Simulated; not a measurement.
# IrF6Ba, a composed functional: a self-consistent calculation at fixed positions

Program: an electronic-structure code (development build), plane waves with its own PAW datasets. The cell is strained, with displaced atoms. It was generated, and needn't be a real material.

## Input

Lengths are in Å, energies in eV and positions fractional. Keys for the starting density, mixing and convergence are left out.

```yaml
crystal:
  lattice:
    - [3.8143, 2.203811, 2.492316]
    - [-3.813164, 2.194783, 2.498527]
    - [-0.007251, -4.394758, 2.492057]
  atoms:
    - { symbol: Ir, position: [0.99471, 0.985111, 0.994092] }
    - { symbol: F, position: [0.233972, 0.320009, 0.938106] }
    - { symbol: F, position: [0.922733, 0.239326, 0.303044] }
    - { symbol: F, position: [0.324134, 0.919804, 0.237824] }
    - { symbol: F, position: [0.772823, 0.661339, 0.068767] }
    - { symbol: F, position: [0.079404, 0.785723, 0.668111] }
    - { symbol: F, position: [0.691111, 0.061687, 0.760935] }
    - { symbol: Ba, position: [0.505971, 0.503229, 0.529501] }
kpoints:
  mp_grid: { grid: [4, 4, 4], shift: [0.5, 0.5, 0.5] }
magnetization:
  spin_polarized: false
scf:
  occupations: { method: fermi_dirac, width: 0.0655 }
  lower_state_search: "off"
hamiltonian:
  pseudopotentials: { kind: paw }
  xc: { exchange: rpw86, correlation: pbe }
basis:
  ecutwfc: 420
```

## Result

- Free energy: -22912.3842 eV per cell, -2864.0480 eV per atom (its zero depends on the PAW datasets)
- Energy extrapolated to zero smearing: -22912.3033 eV per cell
- Valence electrons: 69
- k-points at the start of the run: 32
- Spin: not polarised

Electrons near each atom are the smooth valence density's integral over a sphere (radii in Å: Ir 1.40, F 0.96, Ba 1.40). The spheres may overlap, only waves up to 11 Å⁻¹ are summed, and the values aren't ionic charges.

| Atom | Electrons |
|---|---|
| Ir 1 | 16.22 |
| F 2 | 6.68 |
| F 3 | 6.68 |
| F 4 | 6.67 |
| F 5 | 6.69 |
| F 6 | 6.70 |
| F 7 | 6.72 |
| Ba 8 | 7.24 |

Long-wave Fourier components of the smooth valence density, as its integral over the cell times exp(-iG·r), in electrons:

| h k l | d, Å | Re | Im |
|---|---|---|---|
| 0 1 0 | 4.953 | 14.4 | 1.53 |
| 1 0 0 | 4.952 | 14.8 | 0.79 |
| 0 0 1 | 4.945 | 14.7 | 0.88 |
| 1 -1 0 | 3.814 | 13.0 | -0.88 |
| 1 0 -1 | 3.813 | 14.0 | 1.04 |
| 0 1 -1 | 3.805 | 12.4 | -1.25 |
| 0 1 1 | 3.257 | 7.80 | 0.72 |
| 1 1 0 | 3.256 | 10.7 | 0.12 |
| 1 0 1 | 3.252 | 9.99 | 0.14 |
| 1 -1 -1 | 3.024 | 15.5 | -2.77 |
| 1 1 -1 | 3.018 | 14.7 | -0.86 |
| 1 -1 1 | 3.016 | 15.0 | 2.48 |
| 1 1 1 | 2.494 | -23.3 | 1.53 |
| 0 2 0 | 2.476 | 1.68 | 2.93 |

This state isn't known to be the ground state.
